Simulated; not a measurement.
# PdI2Rb2Sb4, a composed functional: a self-consistent calculation at fixed positions

Program: an electronic-structure code (development build), plane waves with its own PAW datasets. The cell is a known structure type with other elements put in, then strained and with its atoms displaced. It was generated, and needn't be a real material.

## Input

Lengths are in Å, energies in eV and positions fractional. Keys for the starting density, mixing and convergence are left out.

```yaml
crystal:
  lattice:
    - [-4.272857, 4.298178, 4.579381]
    - [4.308701, -4.242638, 4.560977]
    - [4.214146, 4.183927, -4.527483]
  atoms:
    - { symbol: Pd, position: [0.001399, 0.994433, 0.98908] }
    - { symbol: I, position: [0.347329, 0.335681, 0.995187] }
    - { symbol: I, position: [0.645417, 0.656785, 0.002712] }
    - { symbol: Rb, position: [0.75999, 0.247511, 0.513097] }
    - { symbol: Rb, position: [0.261962, 0.759354, 0.512117] }
    - { symbol: Sb, position: [0.197017, 0.196694, 0.425431] }
    - { symbol: Sb, position: [0.240519, 0.820869, 0.034521] }
    - { symbol: Sb, position: [0.807139, 0.796036, 0.588508] }
    - { symbol: Sb, position: [0.800568, 0.183469, 0.010568] }
kpoints:
  mp_grid: { grid: [2, 2, 2], shift: [0, 0, 0] }
magnetization:
  spin_polarized: false
scf:
  occupations: { method: fermi_dirac }
hamiltonian:
  pseudopotentials: { kind: paw }
  xc:
    exchange: pbe
    correlation: pbe
    exx: { coeff: 0.144, omega: 0.179 }
basis:
  ecutwfc: 420
```

## Result

The hybrid ran on the mesh above. Its free energy and density were then corrected to a 3×3×3 mesh, by adding the change that a PBE run showed between the two meshes.

- Free energy: -54489.0486 eV per cell, -6054.3387 eV per atom (its zero depends on the PAW datasets)
- Valence electrons: 130
- k-points at the start of the run: 8
- Spin: not polarised

Electrons near each atom are the smooth valence density's integral over a sphere (radii in Å: Pd 1.40, I 1.40, Rb 1.40, Sb 1.40). The spheres may overlap, only waves up to 11 Å⁻¹ are summed, and the values aren't ionic charges.

| Atom | Electrons |
|---|---|
| Pd 1 | 17.75 |
| I 2 | 15.02 |
| I 3 | 15.02 |
| Rb 4 | 7.46 |
| Rb 5 | 7.46 |
| Sb 6 | 12.94 |
| Sb 7 | 12.98 |
| Sb 8 | 13.04 |
| Sb 9 | 13.06 |

Long-wave Fourier components of the smooth valence density, as its integral over the cell times exp(-iG·r), in electrons:

| h k l | d, Å | Re | Im |
|---|---|---|---|
| 0 1 0 | 6.258 | 19.7 | 0.23 |
| 1 0 0 | 6.255 | 12.1 | -1.28 |
| 1 0 -1 | 6.208 | 9.17 | -1.34 |
| 0 1 -1 | 6.179 | 13.3 | 0.65 |
| 1 -1 0 | 6.054 | 36.1 | 1.43 |
| 0 0 1 | 5.970 | 34.1 | -0.27 |
| 1 1 -1 | 4.570 | 38.9 | 0.36 |
| 1 -1 -1 | 4.261 | 14.3 | -2.11 |
| 1 -1 1 | 4.240 | 13.8 | 5.42 |
| 1 1 0 | 3.654 | 18.4 | -3.97 |
| 2 0 -1 | 3.653 | 18.9 | 0.49 |
| 0 2 -1 | 3.642 | 19.7 | 0.13 |
| 1 1 -2 | 3.604 | 16.9 | -0.01 |
| 1 -2 0 | 3.534 | -10.2 | 0.70 |

This state isn't known to be the ground state.
